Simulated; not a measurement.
# Sb4Mn4Eu2, PBE: a self-consistent calculation at fixed positions

Program: an electronic-structure code (development build), plane waves with its own PAW datasets. The cell is strained, with displaced atoms. It was generated, and needn't be a real material.

## Input

Lengths are in Å, energies in eV and positions fractional. Keys for the starting density, mixing and convergence are left out.

```yaml
crystal:
  lattice:
    - [6.784777, 3.997683, 0.049972]
    - [-2.267061, 4.007155, 0.02582]
    - [0.020242, 0.061659, 7.792483]
  atoms:
    - { symbol: Sb, position: [0.162383, 0.509908, 0.228821] }
    - { symbol: Sb, position: [0.668477, 0.987595, 0.286934] }
    - { symbol: Sb, position: [0.311652, 0.017073, 0.771921] }
    - { symbol: Sb, position: [0.846522, 0.498048, 0.732063] }
    - { symbol: Mn, position: [0.189072, 0.51087, 0.611285] }
    - { symbol: Mn, position: [0.666732, 0.977143, 0.642511] }
    - { symbol: Mn, position: [0.33253, 0.042437, 0.364649] }
    - { symbol: Mn, position: [0.854771, 0.564437, 0.412163] }
    - { symbol: Eu, position: [0.997161, 0.99349, 0.020779] }
    - { symbol: Eu, position: [0.519394, 0.549246, 0.019016] }
kpoints:
  mp_grid: { grid: [3, 4, 3], shift: [0.0, 0.0, 0.5] }
magnetization:
  spin_polarized: false
scf:
  occupations: { method: fermi_dirac }
  lower_state_search: "off"
hamiltonian:
  pseudopotentials: { kind: paw }
  xc: pbe
basis:
  ecutwfc: 420
```

## Result

- Free energy: -59048.2299 eV per cell, -5904.8230 eV per atom (its zero depends on the PAW datasets)
- Energy extrapolated to zero smearing: -59046.9618 eV per cell
- Valence electrons: 154
- k-points at the start of the run: 19
- Spin: not polarised

Electrons near each atom are the smooth valence density's integral over a sphere (radii in Å: Sb 1.40, Mn 1.40, Eu 1.40). The spheres may overlap, only waves up to 11 Å⁻¹ are summed, and the values aren't ionic charges.

| Atom | Electrons |
|---|---|
| Sb 1 | 13.17 |
| Sb 2 | 13.18 |
| Sb 3 | 13.10 |
| Sb 4 | 13.19 |
| Mn 5 | 14.00 |
| Mn 6 | 14.04 |
| Mn 7 | 14.00 |
| Mn 8 | 14.20 |
| Eu 9 | 14.71 |
| Eu 10 | 14.66 |

Long-wave Fourier components of the smooth valence density, as its integral over the cell times exp(-iG·r), in electrons:

| h k l | d, Å | Re | Im |
|---|---|---|---|
| 1 0 0 | 7.873 | 3.07 | -1.01 |
| 0 0 1 | 7.792 | -11.7 | -1.45 |
| 1 0 1 | 5.573 | -4.00 | -3.51 |
| 1 0 -1 | 5.504 | 1.38 | -4.35 |
| 0 1 0 | 4.603 | 1.04 | 9.04 |
| 1 1 0 | 4.004 | -29.9 | 2.31 |
| 0 1 1 | 3.982 | 4.36 | -1.25 |
| 0 1 -1 | 3.944 | 1.35 | 1.61 |
| 1 -1 0 | 3.944 | -12.1 | 0.09 |
| 2 0 0 | 3.937 | -22.4 | -0.41 |
| 0 0 2 | 3.896 | -14.8 | -4.23 |
| 1 1 1 | 3.585 | 53.3 | -8.15 |
| 1 1 -1 | 3.539 | 31.4 | -9.46 |
| 2 0 1 | 3.531 | 29.3 | -12.8 |

This state isn't known to be the ground state.
